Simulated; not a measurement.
# Mo2O8Ag4, PBE: a self-consistent calculation at fixed positions

Program: an electronic-structure code (development build), plane waves with its own PAW datasets. The cell is a slab in vacuum. It was generated, and needn't be a real material.

## Input

Lengths are in Å, energies in eV and positions fractional. Keys for the starting density, mixing and convergence are left out.

```yaml
crystal:
  lattice:
    - [6.413773, 0.0, 0.0]
    - [3.242327, 5.409589, 0.0]
    - [0.0, 0.0, 13.004038]
  atoms:
    - { symbol: Mo, position: [0.242284, 0.191849, 0.271742] }
    - { symbol: Mo, position: [0.574423, 0.526075, 0.373599] }
    - { symbol: O, position: [0.374867, 0.403626, 0.025708] }
    - { symbol: O, position: [0.574824, 0.039193, 0.217864] }
    - { symbol: O, position: [0.589066, 0.521925, 0.223841] }
    - { symbol: O, position: [0.074173, 0.556161, 0.220838] }
    - { symbol: O, position: [0.889044, 0.390829, 0.020735] }
    - { symbol: O, position: [0.092845, 0.04137, 0.228017] }
    - { symbol: O, position: [0.37644, 0.912292, 0.024573] }
    - { symbol: O, position: [0.896157, 0.885225, 0.02268] }
    - { symbol: Ag, position: [0.265015, 0.703752, 0.123328] }
    - { symbol: Ag, position: [0.916898, 0.874003, 0.319594] }
    - { symbol: Ag, position: [0.747394, 0.208353, 0.12105] }
    - { symbol: Ag, position: [0.722989, 0.73628, 0.1196] }
kpoints:
  mp_grid: { grid: [3, 4, 1], shift: [0.0, 0.5, 0.0] }
magnetization:
  spin_polarized: false
scf:
  occupations: { method: fermi_dirac }
  lower_state_search: "off"
hamiltonian:
  pseudopotentials: { kind: paw }
  xc: pbe
basis:
  ecutwfc: 420
```

## Result

- Free energy: -44784.5814 eV per cell, -3198.8987 eV per atom (its zero depends on the PAW datasets)
- Energy extrapolated to zero smearing: -44784.1611 eV per cell
- Valence electrons: 152
- k-points at the start of the run: 6
- Spin: not polarised

Electrons near each atom are the smooth valence density's integral over a sphere (radii in Å: Mo 1.40, O 0.95, Ag 1.40). The spheres may overlap, only waves up to 11 Å⁻¹ are summed, and the values aren't ionic charges.

| Atom | Electrons |
|---|---|
| Mo 1 | 12.94 |
| Mo 2 | 12.31 |
| O 3 | 5.28 |
| O 4 | 5.62 |
| O 5 | 5.58 |
| O 6 | 5.55 |
| O 7 | 5.26 |
| O 8 | 5.73 |
| O 9 | 5.26 |
| O 10 | 5.35 |
| Ag 11 | 18.06 |
| Ag 12 | 17.96 |
| Ag 13 | 18.03 |
| Ag 14 | 18.04 |

Long-wave Fourier components of the smooth valence density, as the integral over the cell of the density times exp(-iG·r), in electrons:

| h k l | d, Å | Re | Im |
|---|---|---|---|
| 0 0 1 | 13.004 | 48.8 | -104 |
| 0 0 2 | 6.502 | -20.0 | -36.7 |
| 1 1 0 | 5.533 | 18.6 | 8.49 |
| 1 0 0 | 5.501 | 1.02 | 17.4 |
| 0 1 0 | 5.410 | 2.78 | 19.0 |
| 1 1 1 | 5.091 | 11.8 | -10.0 |
| 1 1 -1 | 5.091 | -3.77 | 12.5 |
| 1 0 1 | 5.067 | 8.44 | 2.65 |
| 1 0 -1 | 5.067 | -12.4 | 8.75 |
| 0 1 1 | 4.995 | 13.3 | 1.45 |
| 0 1 -1 | 4.995 | -11.8 | 11.7 |
| 0 0 3 | 4.335 | 4.93 | -19.1 |
| 1 1 2 | 4.214 | 5.25 | -10.6 |
| 1 1 -2 | 4.214 | 5.73 | 0.17 |

This state isn't known to be the ground state.
